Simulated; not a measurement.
# In2ZrTe4, r2SCAN: a self-consistent calculation at fixed positions

Program: an electronic-structure code (development build), plane waves with its own PAW datasets. The cell is a known structure type with other elements put in, then strained and with its atoms displaced. It was generated, and needn't be a real material.

## Input

Lengths are in Å, energies in eV and positions fractional. Keys for the starting density, mixing and convergence are left out.

```yaml
crystal:
  lattice:
    - [-0.01905, 6.035719, -0.023054]
    - [5.976874, -0.01905, -0.064834]
    - [3.043724, 3.031381, -6.103564]
  atoms:
    - { symbol: In, position: [0.474919, 0.503078, 0.975013] }
    - { symbol: In, position: [0.721276, 0.232579, 0.530506] }
    - { symbol: Zr, position: [0.999149, 0.999741, 0.986542] }
    - { symbol: Te, position: [0.398386, 0.356587, 0.756301] }
    - { symbol: Te, position: [0.619873, 0.095201, 0.244398] }
    - { symbol: Te, position: [0.89539, 0.893455, 0.738089] }
    - { symbol: Te, position: [0.130018, 0.644745, 0.236023] }
kpoints:
  mp_grid: { grid: [4, 4, 3], shift: [0.0, 0.5, 0.5] }
magnetization:
  spin_polarized: false
scf:
  occupations: { method: fermi_dirac }
  lower_state_search: "off"
hamiltonian:
  pseudopotentials: { kind: paw }
  xc: r2scan
basis:
  ecutwfc: 500
```

## Result

- Free energy: -43396.2944 eV per cell, -6199.4706 eV per atom (its zero depends on the PAW datasets)
- Energy extrapolated to zero smearing: -43396.2281 eV per cell
- Valence electrons: 102
- k-points at the start of the run: 24
- Spin: not polarised

Electrons near each atom are the smooth valence density's integral over a sphere (radii in Å: In 1.40, Zr 1.40, Te 1.40). The spheres may overlap, only waves up to 11 Å⁻¹ are summed, and the values aren't ionic charges.

| Atom | Electrons |
|---|---|
| In 1 | 11.80 |
| In 2 | 11.82 |
| Zr 3 | 10.50 |
| Te 4 | 14.67 |
| Te 5 | 14.28 |
| Te 6 | 14.44 |
| Te 7 | 14.34 |

Long-wave Fourier components of the smooth valence density, as its integral over the cell times exp(-iG·r), in electrons:

| h k l | d, Å | Re | Im |
|---|---|---|---|
| 0 0 1 | 6.058 | 11.0 | 4.58 |
| 1 0 1 | 5.419 | -2.39 | -14.0 |
| 0 1 1 | 5.406 | 3.37 | 8.82 |
| 1 0 0 | 5.386 | -3.77 | 8.41 |
| 0 1 0 | 5.314 | 4.88 | -9.40 |
| 1 -1 0 | 4.260 | 7.78 | -1.47 |
| 1 1 1 | 4.233 | 7.47 | 7.64 |
| 1 1 2 | 3.504 | 24.1 | -38.0 |
| 1 -1 -1 | 3.501 | 18.4 | -40.4 |
| 1 -1 1 | 3.469 | 25.1 | 44.0 |
| 1 1 0 | 3.437 | 25.5 | 45.0 |
| 0 1 2 | 3.380 | -4.80 | -10.8 |
| 1 0 2 | 3.369 | 2.26 | 3.07 |
| 1 0 -1 | 3.345 | 1.44 | -9.52 |

This state isn't known to be the ground state.
